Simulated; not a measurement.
# P2Sr3O8, r2SCAN: a self-consistent calculation at fixed positions

Program: an electronic-structure code (development build), plane waves with its own PAW datasets. The cell matches entry 8103716 of the Crystallography Open Database, at 0.975 times its volume per atom.

## Input

Lengths are in Å, energies in eV and positions fractional. Keys for the starting density, mixing and convergence are left out.

```yaml
crystal:
  lattice:
    - [1.969574, -4.955622, 0.0]
    - [1.969574, -2.086409, -4.495004]
    - [7.219169, 0.0, 0.0]
  atoms:
    - { symbol: P, position: [0.588, 0.588, 0.236] }
    - { symbol: P, position: [0.412, 0.412, 0.764] }
    - { symbol: Sr, position: [0.0, 0.0, 0.0] }
    - { symbol: O, position: [0.721, 0.247, 0.311] }
    - { symbol: O, position: [0.721, 0.721, 0.311] }
    - { symbol: O, position: [0.247, 0.721, 0.311] }
    - { symbol: O, position: [0.279, 0.753, 0.689] }
    - { symbol: O, position: [0.753, 0.279, 0.689] }
    - { symbol: O, position: [0.279, 0.279, 0.689] }
    - { symbol: O, position: [0.667, 0.667, 0.999] }
    - { symbol: O, position: [0.333, 0.333, 0.001] }
    - { symbol: Sr, position: [0.792, 0.792, 0.624] }
    - { symbol: Sr, position: [0.208, 0.208, 0.376] }
kpoints:
  mp_grid: { grid: [4, 4, 3], shift: [0.0, 0.0, 0.0] }
magnetization:
  spin_polarized: false
scf:
  occupations: { method: gaussian, width: 0.0132 }
  lower_state_search: "off"
hamiltonian:
  pseudopotentials: { kind: paw }
  xc: r2scan
total_charge: 1
basis:
  ecutwfc: 500
```

## Result

- Free energy: -16759.5164 eV per cell, -1289.1936 eV per atom (its zero depends on the PAW datasets)
- Energy extrapolated to zero smearing: -16759.5155 eV per cell
- Valence electrons: 87
- k-points at the start of the run: 17
- Spin: not polarised

Electrons near each atom are the smooth valence density's integral over a sphere (radii in Å: P 1.39, Sr 1.40, O 0.95). The spheres may overlap, only waves up to 11 Å⁻¹ are summed, and the values aren't ionic charges.

| Atom | Electrons |
|---|---|
| P 1 | 9.76 |
| P 2 | 9.76 |
| Sr 3 | 7.97 |
| O 4 | 5.91 |
| O 5 | 5.91 |
| O 6 | 5.91 |
| O 7 | 5.91 |
| O 8 | 5.91 |
| O 9 | 5.91 |
| O 10 | 5.84 |
| O 11 | 5.84 |
| Sr 12 | 8.04 |
| Sr 13 | 8.04 |

Long-wave Fourier components of the smooth valence density, as its integral over the cell times exp(-iG·r), in electrons:

| h k l | d, Å | Re | Im |
|---|---|---|---|
| 0 0 1 | 6.530 | -4.19 | 0.00 |
| 1 0 0 | 4.495 | -3.65 | 0.00 |
| 0 1 0 | 4.495 | -3.65 | 0.00 |
| 1 1 1 | 4.495 | -3.65 | 0.00 |
| 0 1 1 | 4.177 | 3.21 | 0.00 |
| 1 0 1 | 4.177 | 3.21 | 0.00 |
| 1 1 0 | 4.177 | 3.21 | 0.00 |
| 0 1 -1 | 3.360 | -3.97 | 0.00 |
| 1 0 -1 | 3.360 | -3.97 | 0.00 |
| 1 1 2 | 3.360 | -3.98 | 0.00 |
| 0 0 2 | 3.265 | -9.40 | 0.00 |
| 0 1 2 | 2.988 | 7.93 | 0.00 |
| 1 0 2 | 2.988 | 7.93 | 0.00 |
| 1 1 -1 | 2.988 | 7.93 | 0.00 |

This state isn't known to be the ground state.
